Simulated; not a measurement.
# Pb2F2Cl2, a composed functional: a self-consistent calculation at fixed positions

Program: an electronic-structure code (development build), plane waves with its own PAW datasets. The cell is strained, with displaced atoms. It was generated, and needn't be a real material.

## Input

Lengths are in Å, energies in eV and positions fractional. Keys for the starting density, mixing and convergence are left out.

```yaml
crystal:
  lattice:
    - [3.951945, 0.017505, -0.147813]
    - [0.017505, 3.886993, -0.122009]
    - [-0.260571, -0.215081, 7.060365]
  atoms:
    - { symbol: Pb, position: [0.017097, 0.524752, 0.231764] }
    - { symbol: Pb, position: [0.473903, 0.997373, 0.794782] }
    - { symbol: F, position: [0.01255, 0.516149, 0.670377] }
    - { symbol: F, position: [0.487624, 0.9662, 0.311867] }
    - { symbol: Cl, position: [0.990108, 0.998944, 0.003039] }
    - { symbol: Cl, position: [0.514922, 0.480128, 0.953943] }
kpoints:
  mp_grid: { grid: [5, 5, 3], shift: [0.5, 0.0, 0.0] }
magnetization:
  spin_polarized: false
scf:
  occupations: { method: fermi_dirac }
  lower_state_search: "off"
hamiltonian:
  pseudopotentials: { kind: paw }
  xc: { exchange: rpbe, correlation: lda }
basis:
  ecutwfc: 420
```

## Result

- Free energy: -27875.4511 eV per cell, -4645.9085 eV per atom (its zero depends on the PAW datasets)
- Energy extrapolated to zero smearing: -27875.4511 eV per cell
- Valence electrons: 56
- k-points at the start of the run: 38
- Spin: not polarised

Electrons near each atom are the smooth valence density's integral over a sphere (radii in Å: Pb 1.40, F 0.96, Cl 1.28). The spheres may overlap, only waves up to 11 Å⁻¹ are summed, and the values aren't ionic charges.

| Atom | Electrons |
|---|---|
| Pb 1 | 11.92 |
| Pb 2 | 12.46 |
| F 3 | 6.69 |
| F 4 | 6.68 |
| Cl 5 | 6.67 |
| Cl 6 | 6.84 |

Long-wave Fourier components of the smooth valence density, as its integral over the cell times exp(-iG·r), in electrons:

| h k l | d, Å | Re | Im |
|---|---|---|---|
| 0 0 1 | 7.036 | 10.9 | 1.04 |
| 1 0 0 | 3.944 | 0.03 | -2.75 |
| 0 1 0 | 3.881 | 0.06 | 2.98 |
| 1 0 -1 | 3.554 | -2.12 | 7.91 |
| 0 0 2 | 3.518 | -15.2 | 3.83 |
| 0 1 -1 | 3.490 | 0.30 | -5.79 |
| 1 0 1 | 3.337 | -1.41 | -6.16 |
| 0 1 1 | 3.314 | 3.97 | 3.27 |
| 1 1 0 | 2.774 | -17.4 | 0.25 |
| 1 -1 0 | 2.759 | -18.0 | -1.24 |
| 1 0 -2 | 2.727 | 0.33 | 17.6 |
| 0 1 -2 | 2.690 | 0.33 | -13.7 |
| 1 1 -1 | 2.669 | 7.15 | -0.69 |
| 1 -1 -1 | 2.575 | 5.92 | -2.12 |

This state isn't known to be the ground state.
